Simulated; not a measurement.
# SrF6Cr, r2SCAN +U: a self-consistent calculation at fixed positions

Program: an electronic-structure code (development build), plane waves with its own PAW datasets. The cell is a known structure type with other elements put in, then strained and with its atoms displaced. It was generated, and needn't be a real material.

## Input

Lengths are in Å, energies in eV and positions fractional. Keys for the starting density, mixing and convergence are left out.

```yaml
crystal:
  lattice:
    - [3.714033, 2.162875, 2.456689]
    - [-3.631104, 2.164802, 2.327253]
    - [0.043134, -4.188337, 2.26807]
  atoms:
    - { symbol: Sr, position: [0.497893, 0.499981, 0.492696] }
    - { symbol: F, position: [0.257029, 0.895282, 0.255337] }
    - { symbol: F, position: [0.259564, 0.256194, 0.898634] }
    - { symbol: F, position: [0.894677, 0.262712, 0.259095] }
    - { symbol: F, position: [0.736287, 0.098879, 0.741283] }
    - { symbol: F, position: [0.115585, 0.736258, 0.735538] }
    - { symbol: F, position: [0.74224, 0.748239, 0.112679] }
    - { symbol: Cr, position: [0.998659, 0.991671, 0.99475], spin: 3.0 }
kpoints:
  mp_grid: { grid: [4, 4, 4], shift: [0.5, 0.0, 0.0] }
magnetization:
  spin_polarized: true
scf:
  occupations: { method: fermi_dirac }
hamiltonian:
  pseudopotentials: { kind: paw }
  xc: r2scan
  hubbard:
    projectors: all-electron-ortho-atomic
    sites: [{ species: Cr, l: d, u_eff: 1.47 }]
basis:
  ecutwfc: 500
```

## Result

- Free energy: -11804.1014 eV per cell, -1475.5127 eV per atom (its zero depends on the PAW datasets)
- Energy extrapolated to zero smearing: -11804.1003 eV per cell
- Valence electrons: 66
- k-points at the start of the run: 32
- Spin: collinear
- Total spin moment of the cell: about 2.0 μB

Electrons near each atom are the smooth valence density's integral over a sphere (radii in Å: Sr 1.40, F 0.96, Cr 1.40). The spheres may overlap, only waves up to 11 Å⁻¹ are summed, and the values aren't ionic charges. The spin moments are the program's own, from other spheres that don't overlap.

| Atom | Electrons | Spin moment, μB |
|---|---|---|
| Sr 1 | 7.85 | 0.00 |
| F 2 | 6.75 | 0.00 |
| F 3 | 6.75 | 0.02 |
| F 4 | 6.74 | -0.01 |
| F 5 | 6.74 | 0.00 |
| F 6 | 6.75 | 0.00 |
| F 7 | 6.75 | 0.02 |
| Cr 8 | 15.17 | 1.62 |

Eigenvalues of the Hubbard occupation matrices (spin up; spin down):

- Cr 8 3d: 0.28 0.32 0.35 0.96 0.97; 0.14 0.15 0.19 0.28 0.29

Long-wave Fourier components of the smooth valence density, as its integral over the cell times exp(-iG·r), in electrons:

| h k l | d, Å | Re | Im |
|---|---|---|---|
| 1 0 0 | 4.840 | 12.9 | -0.33 |
| 0 1 0 | 4.695 | 13.4 | 0.75 |
| 0 0 1 | 4.627 | 13.0 | -0.33 |
| 1 -1 0 | 3.671 | 11.5 | 0.02 |
| 0 1 -1 | 3.669 | 12.4 | -0.46 |
| 1 0 -1 | 3.664 | 11.3 | -0.13 |
| 1 1 0 | 3.133 | 15.4 | 0.90 |
| 1 0 1 | 3.096 | 15.9 | -0.07 |
| 0 1 1 | 3.017 | 15.6 | 0.62 |
| 1 1 -1 | 2.938 | 13.7 | 0.14 |
| 1 -1 1 | 2.910 | 13.4 | -0.86 |
| 1 -1 -1 | 2.842 | 13.9 | 0.12 |
| 2 0 0 | 2.420 | -6.02 | -0.18 |
| 1 1 1 | 2.348 | -19.5 | 0.64 |

This state isn't known to be the ground state.
